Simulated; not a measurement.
# Dy2Se6Yb2, PBE: a self-consistent calculation at fixed positions

Program: an electronic-structure code (development build), plane waves with its own PAW datasets. The cell is a slab in vacuum. It was generated, and needn't be a real material.

## Input

Lengths are in Å, energies in eV and positions fractional. Keys for the starting density, mixing and convergence are left out.

```yaml
crystal:
  lattice:
    - [6.812191, 0.0, 0.0]
    - [1.273894, -10.528356, 0.0]
    - [0.0, 0.0, 13.790928]
  atoms:
    - { symbol: Dy, position: [0.622252, 0.340489, 0.178678] }
    - { symbol: Dy, position: [0.668809, 0.880665, 0.202077] }
    - { symbol: Se, position: [0.817256, 0.270802, 0.001581] }
    - { symbol: Se, position: [0.196747, 0.834373, 0.105258] }
    - { symbol: Yb, position: [0.022506, 0.048547, 0.060593] }
    - { symbol: Yb, position: [0.068591, 0.617288, 0.181973] }
    - { symbol: Se, position: [0.392311, 0.135627, 0.14731] }
    - { symbol: Se, position: [0.726345, 0.630469, 0.091856] }
    - { symbol: Se, position: [0.67239, 0.926067, 0.01183] }
    - { symbol: Se, position: [0.270315, 0.483596, 0.033884] }
kpoints:
  mp_grid: { grid: [3, 2, 1], shift: [0.0, 0.0, 0.0] }
magnetization:
  spin_polarized: false
scf:
  occupations: { method: fermi_dirac }
  lower_state_search: "off"
hamiltonian:
  pseudopotentials: { kind: paw }
  xc: pbe
basis:
  ecutwfc: 420
```

## Result

- Free energy: -81613.7324 eV per cell, -8161.3732 eV per atom (its zero depends on the PAW datasets)
- Energy extrapolated to zero smearing: -81612.7350 eV per cell
- Valence electrons: 184
- k-points at the start of the run: 4
- Spin: not polarised

Electrons near each atom are the smooth valence density's integral over a sphere (radii in Å: Dy 1.40, Se 1.40, Yb 1.40). The spheres may overlap, only waves up to 11 Å⁻¹ are summed, and the values aren't ionic charges.

| Atom | Electrons |
|---|---|
| Dy 1 | 17.78 |
| Dy 2 | 17.86 |
| Se 3 | 14.88 |
| Se 4 | 15.04 |
| Yb 5 | 22.06 |
| Yb 6 | 22.10 |
| Se 7 | 14.89 |
| Se 8 | 14.88 |
| Se 9 | 14.85 |
| Se 10 | 14.75 |

Long-wave Fourier components of the smooth valence density, as its integral over the cell times exp(-iG·r), in electrons:

| h k l | d, Å | Re | Im |
|---|---|---|---|
| 0 0 1 | 13.791 | 128 | -101 |
| 0 1 0 | 10.528 | 12.4 | 8.46 |
| 0 1 1 | 8.368 | 26.9 | -1.79 |
| 0 1 -1 | 8.368 | -1.57 | 1.82 |
| 0 0 2 | 6.896 | 24.3 | -107 |
| 1 0 0 | 6.763 | 8.16 | 18.7 |
| 1 0 1 | 6.072 | 18.2 | 13.0 |
| 1 0 -1 | 6.072 | 6.24 | 9.08 |
| 1 1 0 | 6.029 | 2.86 | 23.3 |
| 0 1 2 | 5.768 | 26.1 | -18.6 |
| 0 1 -2 | 5.768 | -0.01 | -8.38 |
| 1 1 1 | 5.524 | 32.6 | 16.9 |
| 1 1 -1 | 5.524 | -7.70 | -1.55 |
| 1 -1 0 | 5.403 | -7.41 | -4.20 |

This state isn't known to be the ground state.
